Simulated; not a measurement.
# K2LiAlF6, HSE06: a self-consistent calculation at fixed positions

Program: an electronic-structure code (development build), plane waves with its own PAW datasets. The cell is strained, with displaced atoms. It was generated, and needn't be a real material.

## Input

Lengths are in Å, energies in eV and positions fractional. Keys for the starting density, mixing and convergence are left out.

```yaml
crystal:
  lattice:
    - [0.054326, 3.91652, 3.899152]
    - [3.958415, 0.027588, 3.92589]
    - [3.964335, 3.949178, 0.021668]
  atoms:
    - { symbol: K, position: [0.25755, 0.234243, 0.246714] }
    - { symbol: K, position: [0.748575, 0.750555, 0.759507] }
    - { symbol: Li, position: [0.492841, 0.514092, 0.504579] }
    - { symbol: Al, position: [0.006247, 0.983496, 0.002503] }
    - { symbol: F, position: [0.7842, 0.217506, 0.228535] }
    - { symbol: F, position: [0.225061, 0.761053, 0.243235] }
    - { symbol: F, position: [0.247853, 0.761835, 0.766205] }
    - { symbol: F, position: [0.781608, 0.228822, 0.743085] }
    - { symbol: F, position: [0.226683, 0.225045, 0.77133] }
    - { symbol: F, position: [0.761803, 0.775389, 0.241362] }
kpoints:
  mp_grid: { grid: [2, 2, 2], shift: [0, 0, 0] }
magnetization:
  spin_polarized: false
scf:
  occupations: { method: fermi_dirac }
hamiltonian:
  pseudopotentials: { kind: paw }
  xc: hse06
basis:
  ecutwfc: 420
```

## Result

The hybrid ran on the mesh above. Its free energy and density were then corrected to a 4×4×4 mesh, by adding the change that a PBE run showed between the two meshes.

- Free energy: -8684.6571 eV per cell, -868.4657 eV per atom (its zero depends on the PAW datasets)
- Valence electrons: 66
- k-points at the start of the run: 8
- Spin: not polarised

Electrons near each atom are the smooth valence density's integral over a sphere (radii in Å: K 1.40, Li 1.40, Al 1.40, F 0.96). The spheres may overlap, only waves up to 11 Å⁻¹ are summed, and the values aren't ionic charges.

| Atom | Electrons |
|---|---|
| K 1 | 7.87 |
| K 2 | 7.87 |
| Li 3 | 3.06 |
| Al 4 | 4.69 |
| F 5 | 6.81 |
| F 6 | 6.81 |
| F 7 | 6.81 |
| F 8 | 6.79 |
| F 9 | 6.81 |
| F 10 | 6.82 |

Long-wave Fourier components of the smooth valence density, as its integral over the cell times exp(-iG·r), in electrons:

| h k l | d, Å | Re | Im |
|---|---|---|---|
| 1 1 1 | 4.564 | 3.22 | 0.18 |
| 0 0 1 | 4.531 | 2.25 | 0.02 |
| 0 1 0 | 4.522 | 4.79 | 0.44 |
| 1 0 0 | 4.481 | 3.75 | -0.26 |
| 0 1 1 | 3.934 | 3.33 | -1.08 |
| 1 0 1 | 3.919 | 3.12 | -0.90 |
| 1 1 0 | 3.901 | 3.39 | -1.11 |
| 1 1 2 | 2.798 | 1.16 | -1.78 |
| 1 2 1 | 2.787 | 1.68 | 0.79 |
| 0 1 -1 | 2.767 | 1.13 | 0.80 |
| 2 1 1 | 2.763 | 1.45 | -2.08 |
| 1 -1 0 | 2.755 | 1.57 | 2.20 |
| 1 0 -1 | 2.753 | 1.13 | -0.11 |
| 1 2 2 | 2.387 | -2.05 | 0.00 |

This state isn't known to be the ground state.
